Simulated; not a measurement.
# SO2Sm2, r2SCAN: a self-consistent calculation at fixed positions

Program: an electronic-structure code (development build), plane waves with its own PAW datasets. The cell is a slab in vacuum. It was generated, and needn't be a real material.

## Input

Lengths are in Å, energies in eV and positions fractional. Keys for the starting density, mixing and convergence are left out.

```yaml
crystal:
  lattice:
    - [3.818769, 0.0, 0.0]
    - [2.051339, -3.294797, 0.0]
    - [0.0, 0.0, 19.194187]
  atoms:
    - { symbol: S, position: [0.039146, 0.041986, 0.284621] }
    - { symbol: O, position: [0.32677, 0.381271, 0.165062] }
    - { symbol: O, position: [0.721371, 0.674177, 0.068731] }
    - { symbol: Sm, position: [0.350107, 0.32931, 0.049106] }
    - { symbol: Sm, position: [0.704575, 0.700442, 0.183282] }
kpoints:
  mp_grid: { grid: [6, 6, 1], shift: [0.0, 0.0, 0.0] }
magnetization:
  spin_polarized: false
scf:
  occupations: { method: gaussian, width: 0.0157 }
  lower_state_search: standard
hamiltonian:
  pseudopotentials: { kind: paw }
  xc: r2scan
basis:
  ecutwfc: 500
```

## Result

- Free energy: -18555.6452 eV per cell, -3711.1290 eV per atom (its zero depends on the PAW datasets)
- Energy extrapolated to zero smearing: -18555.6435 eV per cell
- Valence electrons: 50
- k-points at the start of the run: 20
- Spin: not polarised

Electrons near each atom are the smooth valence density's integral over a sphere (radii in Å: S 1.32, O 0.95, Sm 1.40). The spheres may overlap, only waves up to 11 Å⁻¹ are summed, and the values aren't ionic charges.

| Atom | Electrons |
|---|---|
| S 1 | 5.06 |
| O 2 | 5.81 |
| O 3 | 5.83 |
| Sm 4 | 14.06 |
| Sm 5 | 13.97 |

Long-wave Fourier components of the smooth valence density, as its integral over the cell times exp(-iG·r), in electrons:

| h k l | d, Å | Re | Im |
|---|---|---|---|
| 0 0 1 | 19.194 | 28.4 | -32.5 |
| 0 0 2 | 9.597 | -1.95 | -26.8 |
| 0 0 3 | 6.398 | -5.81 | -8.38 |
| 0 0 4 | 4.798 | 1.75 | -3.63 |
| 0 0 5 | 3.839 | 5.76 | -6.86 |
| 1 1 0 | 3.365 | -14.5 | 3.54 |
| 1 1 1 | 3.315 | -12.7 | 14.5 |
| 1 1 -1 | 3.315 | -10.9 | -2.43 |
| 0 1 0 | 3.295 | -10.2 | 0.87 |
| 0 1 1 | 3.247 | -6.01 | 3.26 |
| 0 1 -1 | 3.247 | -13.6 | -6.95 |
| 1 0 0 | 3.242 | -8.34 | 1.12 |
| 0 0 6 | 3.199 | 4.74 | -13.9 |
| 1 0 1 | 3.196 | -5.33 | 2.28 |

This state isn't known to be the ground state.
